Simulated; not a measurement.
# CaF4, r2SCAN: a self-consistent calculation at fixed positions

Program: an electronic-structure code (development build), plane waves with its own PAW datasets. The system is an isolated atom, molecule or cluster in a periodic box.

## Input

Lengths are in Å, energies in eV and positions fractional. Keys for the starting density, mixing and convergence are left out.

```yaml
crystal:
  lattice:
    - [13.183034, 0.0, 0.0]
    - [0.0, 13.183034, 0.0]
    - [0.0, 0.0, 13.183034]
  atoms:
    - { symbol: Ca, position: [0.5, 0.5, 0.5] }
    - { symbol: F, position: [0.601977501, 0.601977501, 0.601977501] }
    - { symbol: F, position: [0.601977501, 0.398022499, 0.398022499] }
    - { symbol: F, position: [0.398022499, 0.601977501, 0.398022499] }
    - { symbol: F, position: [0.398022499, 0.398022499, 0.601977501] }
kpoints:
  mp_grid: { grid: [1, 1, 1], shift: [0.0, 0.0, 0.0] }
magnetization:
  spin_polarized: false
scf:
  occupations: { method: fermi_dirac }
  lower_state_search: "off"
hamiltonian:
  pseudopotentials: { kind: paw }
  xc: r2scan
basis:
  ecutwfc: 500
```

## Result

- Free energy: -5056.5480 eV per cell, -1011.3096 eV per atom (its zero depends on the PAW datasets)
- Energy extrapolated to zero smearing: -5056.2424 eV per cell
- Valence electrons: 38
- k-points at the start of the run: 1
- Spin: not polarised

Electrons near each atom are the smooth valence density's integral over a sphere (radii in Å: Ca 1.40, F 0.96). The spheres may overlap, only waves up to 11 Å⁻¹ are summed, and the values aren't ionic charges.

| Atom | Electrons |
|---|---|
| Ca 1 | 8.32 |
| F 2 | 6.50 |
| F 3 | 6.50 |
| F 4 | 6.50 |
| F 5 | 6.50 |

Long-wave Fourier components of the smooth valence density, as its integral over the cell times exp(-iG·r), in electrons:

| h k l | d, Å | Re | Im |
|---|---|---|---|
| 0 0 1 | 13.183 | -31.6 | 0.00 |
| 0 1 0 | 13.183 | -31.6 | 0.00 |
| 1 0 0 | 13.183 | -31.6 | 0.00 |
| 0 1 1 | 9.322 | 26.5 | 0.00 |
| 0 1 -1 | 9.322 | 26.5 | 0.00 |
| 1 0 1 | 9.322 | 26.5 | 0.00 |
| 1 0 -1 | 9.322 | 26.5 | 0.00 |
| 1 1 0 | 9.322 | 26.5 | 0.00 |
| 1 -1 0 | 9.322 | 26.5 | 0.00 |
| 1 1 1 | 7.611 | -22.5 | -5.95 |
| 1 1 -1 | 7.611 | -22.5 | 5.95 |
| 1 -1 1 | 7.611 | -22.5 | 5.95 |
| 1 -1 -1 | 7.611 | -22.5 | -5.95 |
| 0 0 2 | 6.591 | 15.8 | 0.00 |

This state isn't known to be the ground state.
